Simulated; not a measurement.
# O2Pd2, revPBE0: a self-consistent calculation at fixed positions

Program: an electronic-structure code (development build), plane waves with its own PAW datasets. The cell is strained, with displaced atoms. It was generated, and needn't be a real material.

## Input

Lengths are in Å, energies in eV and positions fractional. Keys for the starting density, mixing and convergence are left out.

```yaml
crystal:
  lattice:
    - [3.079744, 0.031753, -0.0125]
    - [0.031753, 2.865854, -0.058796]
    - [-0.021978, -0.103379, 5.370112]
  atoms:
    - { symbol: O, position: [0.997986, 0.009448, 0.246424] }
    - { symbol: O, position: [0.986876, 0.999806, 0.763793] }
    - { symbol: Pd, position: [0.529304, 0.999634, 0.990116], spin: 1.0 }
    - { symbol: Pd, position: [0.970671, 0.502725, 0.527242], spin: 1.0 }
kpoints:
  mp_grid: { grid: [4, 4, 2], shift: [0, 0, 0] }
magnetization:
  spin_polarized: true
scf:
  occupations: { method: fermi_dirac }
hamiltonian:
  pseudopotentials: { kind: paw }
  xc: revpbe0
basis:
  ecutwfc: 420
```

## Result

The hybrid ran on the mesh above. Its free energy and density were then corrected to a 6×6×4 mesh, by adding the change that a revPBE run showed between the two meshes.

- Free energy: -15090.4526 eV per cell, -3772.6132 eV per atom (its zero depends on the PAW datasets)
- Valence electrons: 48
- k-points at the start of the run: 20
- Spin: collinear, with every site's spin moment under 0.01 μB

Electrons near each atom are the smooth valence density's integral over a sphere (radii in Å: O 0.95, Pd 1.40). The spheres may overlap, only waves up to 11 Å⁻¹ are summed, and the values aren't ionic charges.

| Atom | Electrons |
|---|---|
| O 1 | 5.70 |
| O 2 | 5.90 |
| Pd 3 | 17.76 |
| Pd 4 | 17.81 |

Long-wave Fourier components of the smooth valence density, as the integral over the cell of the density times exp(-iG·r), in electrons:

| h k l | d, Å | Re | Im |
|---|---|---|---|
| 0 0 1 | 5.367 | 0.80 | 3.52 |
| 1 0 0 | 3.079 | 8.75 | 4.75 |
| 0 1 0 | 2.864 | 8.29 | -0.03 |
| 0 0 2 | 2.683 | 12.4 | -1.74 |
| 1 0 -1 | 2.679 | -19.3 | -0.95 |
| 1 0 1 | 2.662 | -20.7 | 1.14 |
| 0 1 -1 | 2.569 | 20.7 | 0.97 |
| 0 1 1 | 2.486 | 19.5 | -1.24 |
| 1 1 0 | 2.119 | -9.36 | 0.24 |
| 1 -1 0 | 2.075 | -8.99 | 0.36 |
| 1 0 -2 | 2.030 | -6.88 | 5.54 |
| 1 0 2 | 2.015 | -6.30 | -0.65 |
| 0 1 -2 | 1.998 | -5.76 | -3.56 |
| 1 1 -1 | 1.995 | 0.52 | 4.23 |

This state isn't known to be the ground state.
